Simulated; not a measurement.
# NiBaY2F5, LDA +U: a self-consistent calculation at fixed positions

Program: an electronic-structure code (development build), plane waves with its own PAW datasets. The cell is a known structure type with other elements put in, then strained and with its atoms displaced. It was generated, and needn't be a real material.

## Input

Lengths are in Å, energies in eV and positions fractional. Keys for the starting density, mixing and convergence are left out.

```yaml
crystal:
  lattice:
    - [-0.037935, 5.922276, -0.007836]
    - [3.919929, -0.024743, 0.098457]
    - [1.792557, 2.956472, -5.789757]
  atoms:
    - { symbol: Ni, position: [0.498338, 0.527285, 0.991463] }
    - { symbol: Ba, position: [0.992331, 0.048185, 0.998711] }
    - { symbol: "Y", position: [0.729638, 0.145173, 0.583349] }
    - { symbol: "Y", position: [0.297903, 0.813663, 0.397182] }
    - { symbol: F, position: [0.113857, 0.341158, 0.339331] }
    - { symbol: F, position: [0.590857, 0.33115, 0.343597] }
    - { symbol: F, position: [0.909046, 0.688625, 0.642814] }
    - { symbol: F, position: [0.428615, 0.635247, 0.66028] }
    - { symbol: F, position: [0.524338, 0.997003, 0.97952] }
kpoints:
  mp_grid: { grid: [4, 5, 3], shift: [0.0, 0.5, 0.0] }
magnetization:
  spin_polarized: false
scf:
  occupations: { method: fermi_dirac }
  lower_state_search: "off"
hamiltonian:
  pseudopotentials: { kind: paw }
  xc: lda
  hubbard:
    projectors: all-electron-ortho-atomic
    sites: [{ species: Ni, l: d, u_eff: 2.33 }]
basis:
  ecutwfc: 420
```

## Result

- Free energy: -23018.9786 eV per cell, -2557.6643 eV per atom (its zero depends on the PAW datasets)
- Energy extrapolated to zero smearing: -23018.9206 eV per cell
- Valence electrons: 85
- k-points at the start of the run: 31
- Spin: not polarised

Electrons near each atom are the smooth valence density's integral over a sphere (radii in Å: Ni 1.38, Ba 1.40, Y 1.40, F 0.96). The spheres may overlap, only waves up to 11 Å⁻¹ are summed, and the values aren't ionic charges.

| Atom | Electrons |
|---|---|
| Ni 1 | 17.92 |
| Ba 2 | 7.42 |
| Y 3 | 9.15 |
| Y 4 | 9.02 |
| F 5 | 6.74 |
| F 6 | 6.71 |
| F 7 | 6.75 |
| F 8 | 6.69 |
| F 9 | 6.75 |

Eigenvalues of the Hubbard occupation matrices (for one spin):

- Ni 1 3d: 0.80 0.93 0.93 0.96 0.97

Long-wave Fourier components of the smooth valence density, as its integral over the cell times exp(-iG·r), in electrons:

| h k l | d, Å | Re | Im |
|---|---|---|---|
| 0 0 1 | 5.830 | 1.19 | 0.56 |
| 1 0 1 | 5.285 | -22.8 | -1.01 |
| 1 0 0 | 5.275 | -20.3 | 1.41 |
| 0 1 0 | 3.770 | -10.1 | 1.89 |
| 0 1 1 | 3.657 | -13.7 | 1.20 |
| 1 -1 0 | 3.285 | 4.77 | 7.17 |
| 1 0 2 | 3.252 | -4.22 | -1.41 |
| 1 1 1 | 3.248 | 1.74 | -3.95 |
| 1 0 -1 | 3.246 | -6.63 | 1.04 |
| 2 0 1 | 2.961 | 11.6 | 1.59 |
| 1 -1 1 | 2.917 | 15.3 | 5.79 |
| 0 0 2 | 2.915 | 17.9 | 3.04 |
| 1 1 0 | 2.887 | 18.8 | 0.11 |
| 0 1 -1 | 2.831 | 6.74 | 0.59 |

This state isn't known to be the ground state.
